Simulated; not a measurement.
# ZrSe2, PBE: a self-consistent calculation at fixed positions

Program: an electronic-structure code (development build), plane waves with its own PAW datasets. The cell is a known structure type with other elements put in, at an estimated volume. It was generated, and needn't be a real material.

## Input

Lengths are in Å, energies in eV and positions fractional. Keys for the starting density, mixing and convergence are left out.

```yaml
crystal:
  lattice:
    - [1.884763, 3.264504, 0.0]
    - [-1.884763, 3.264504, 0.0]
    - [0.0, 0.0, 6.074857]
  atoms:
    - { symbol: Zr, position: [0.0, 0.0, 0.0] }
    - { symbol: Se, position: [0.33333, 0.33334, 0.2492] }
    - { symbol: Se, position: [0.66667, 0.66666, 0.7508] }
kpoints:
  mp_grid: { grid: [6, 6, 3], shift: [0.0, 0.0, 0.0] }
magnetization:
  spin_polarized: false
scf:
  occupations: { method: gaussian, width: 0.0845 }
  lower_state_search: "off"
hamiltonian:
  pseudopotentials: { kind: paw }
  xc: pbe
basis:
  ecutwfc: 420
```

## Result

- Free energy: -15125.9534 eV per cell, -5041.9845 eV per atom (its zero depends on the PAW datasets)
- Energy extrapolated to zero smearing: -15125.9534 eV per cell
- Valence electrons: 44
- k-points at the start of the run: 17
- Spin: not polarised

Electrons near each atom are the smooth valence density's integral over a sphere (radii in Å: Zr 1.40, Se 1.40). The spheres may overlap, only waves up to 11 Å⁻¹ are summed, and the values aren't ionic charges.

| Atom | Electrons |
|---|---|
| Zr 1 | 10.03 |
| Se 2 | 15.19 |
| Se 3 | 15.19 |

Long-wave Fourier components of the smooth valence density, as its integral over the cell times exp(-iG·r), in electrons:

| h k l | d, Å | Re | Im |
|---|---|---|---|
| 0 0 1 | 6.075 | 9.85 | 0.00 |
| 1 1 0 | 3.264 | -5.11 | 0.00 |
| 0 1 0 | 3.264 | -5.11 | 0.00 |
| 1 0 0 | 3.264 | -5.11 | 0.00 |
| 0 0 2 | 3.037 | -16.0 | 0.00 |
| 0 1 1 | 2.876 | -12.9 | 0.00 |
| 0 1 -1 | 2.876 | 23.8 | 0.00 |
| 1 0 1 | 2.876 | -12.9 | 0.00 |
| 1 0 -1 | 2.876 | 23.8 | 0.00 |
| 1 1 1 | 2.876 | 23.8 | 0.00 |
| 1 1 -1 | 2.876 | -12.9 | 0.00 |
| 0 1 2 | 2.224 | 12.2 | 0.00 |
| 0 1 -2 | 2.224 | 12.8 | 0.00 |
| 1 0 2 | 2.224 | 12.2 | 0.00 |

This state isn't known to be the ground state.
